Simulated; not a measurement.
# ReSe2, a composed functional: a self-consistent calculation at fixed positions

Program: an electronic-structure code (development build), plane waves with its own PAW datasets. The cell is a known structure type with other elements put in, at an estimated volume. It was generated, and needn't be a real material.

## Input

Lengths are in Å, energies in eV and positions fractional. Keys for the starting density, mixing and convergence are left out.

```yaml
crystal:
  lattice:
    - [0.0, 3.249318, 3.249318]
    - [3.249318, 0.0, 3.249318]
    - [3.249318, 3.249318, 0.0]
  atoms:
    - { symbol: Re, position: [0.0, 0.0, 0.0] }
    - { symbol: Se, position: [0.25, 0.25, 0.25] }
    - { symbol: Se, position: [0.75, 0.75, 0.75] }
kpoints:
  mp_grid: { grid: [5, 5, 5], shift: [0.0, 0.0, 0.0] }
magnetization:
  spin_polarized: false
scf:
  occupations: { method: fermi_dirac, width: 0.0691 }
  lower_state_search: "off"
hamiltonian:
  pseudopotentials: { kind: paw }
  xc: { exchange: r2scan, correlation: pbe }
basis:
  ecutwfc: 500
```

## Result

- Free energy: -21832.4663 eV per cell, -7277.4888 eV per atom (its zero depends on the PAW datasets)
- Energy extrapolated to zero smearing: -21832.4283 eV per cell
- Valence electrons: 47
- k-points at the start of the run: 10
- Spin: not polarised

Electrons near each atom are the smooth valence density's integral over a sphere (radii in Å: Re 1.40, Se 1.40). The spheres may overlap, only waves up to 11 Å⁻¹ are summed, and the values aren't ionic charges.

| Atom | Electrons |
|---|---|
| Re 1 | 13.19 |
| Se 2 | 14.91 |
| Se 3 | 14.91 |

Long-wave Fourier components of the smooth valence density, as its integral over the cell times exp(-iG·r), in electrons:

| h k l | d, Å | Re | Im |
|---|---|---|---|
| 1 1 1 | 3.752 | 9.96 | 0.00 |
| 0 0 1 | 3.752 | 9.96 | 0.00 |
| 0 1 0 | 3.752 | 9.96 | 0.00 |
| 1 0 0 | 3.752 | 9.96 | 0.00 |
| 0 1 1 | 3.249 | -13.9 | 0.00 |
| 1 0 1 | 3.249 | -13.9 | 0.00 |
| 1 1 0 | 3.249 | -13.9 | 0.00 |
| 1 1 2 | 2.298 | 23.4 | 0.00 |
| 1 2 1 | 2.298 | 23.4 | 0.00 |
| 1 -1 0 | 2.298 | 23.4 | 0.00 |
| 2 1 1 | 2.298 | 23.4 | 0.00 |
| 0 1 -1 | 2.298 | 23.4 | 0.00 |
| 1 0 -1 | 2.298 | 23.4 | 0.00 |
| 0 1 2 | 1.959 | 4.32 | 0.00 |

This state isn't known to be the ground state.
